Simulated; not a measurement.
# In3La, RPBE: a self-consistent calculation at fixed positions

Program: an electronic-structure code (development build), plane waves with its own PAW datasets. The cell is a known structure type with other elements put in, at an estimated volume, with no exact symmetry. It was generated, and needn't be a real material.

## Input

Lengths are in Å, energies in eV and positions fractional. Keys for the starting density, mixing and convergence are left out.

```yaml
crystal:
  lattice:
    - [4.66910989, -0.02608725, -0.02218278]
    - [-0.02608725, 4.70044645, -0.04893741]
    - [-0.02218278, -0.04893741, 4.71512172]
  atoms:
    - { symbol: In, position: [0.972186, 0.514479, 0.436432] }
    - { symbol: In, position: [0.503305, 0.987977, 0.547316] }
    - { symbol: In, position: [0.481594, 0.455157, 0.014711] }
    - { symbol: La, position: [0.969347, 0.997581, 0.044876] }
kpoints:
  mp_grid: { grid: [4, 4, 4], shift: [0.5, 0.5, 0.5] }
magnetization:
  spin_polarized: false
scf:
  occupations: { method: fermi_dirac }
  lower_state_search: "off"
hamiltonian:
  pseudopotentials: { kind: paw }
  xc: rpbe
basis:
  ecutwfc: 420
```

## Result

- Free energy: -23079.5533 eV per cell, -5769.8883 eV per atom (its zero depends on the PAW datasets)
- Energy extrapolated to zero smearing: -23079.5169 eV per cell
- Valence electrons: 50
- k-points at the start of the run: 32
- Spin: not polarised

Electrons near each atom are the smooth valence density's integral over a sphere (radii in Å: In 1.40, La 1.40). The spheres may overlap, only waves up to 11 Å⁻¹ are summed, and the values aren't ionic charges.

| Atom | Electrons |
|---|---|
| In 1 | 11.52 |
| In 2 | 11.47 |
| In 3 | 11.49 |
| La 4 | 8.36 |

Long-wave Fourier components of the smooth valence density, as its integral over the cell times exp(-iG·r), in electrons:

| h k l | d, Å | Re | Im |
|---|---|---|---|
| 0 0 1 | 4.714 | -2.17 | -3.90 |
| 0 1 0 | 4.699 | -2.66 | -1.03 |
| 1 0 0 | 4.669 | -3.32 | 2.15 |
| 0 1 -1 | 3.364 | -3.62 | -8.57 |
| 1 0 -1 | 3.333 | -4.04 | 4.55 |
| 1 -1 0 | 3.331 | -3.43 | -1.89 |
| 1 0 1 | 3.301 | -2.71 | -7.62 |
| 0 1 1 | 3.294 | -3.80 | 1.50 |
| 1 1 0 | 3.294 | -4.28 | 2.99 |
| 1 -1 1 | 2.731 | 21.7 | -0.49 |
| 1 1 -1 | 2.728 | 22.0 | 5.00 |
| 1 -1 -1 | 2.710 | 23.2 | 1.37 |
| 1 1 1 | 2.673 | 22.1 | 3.31 |
| 0 0 2 | 2.357 | 16.7 | -1.42 |

This state isn't known to be the ground state.
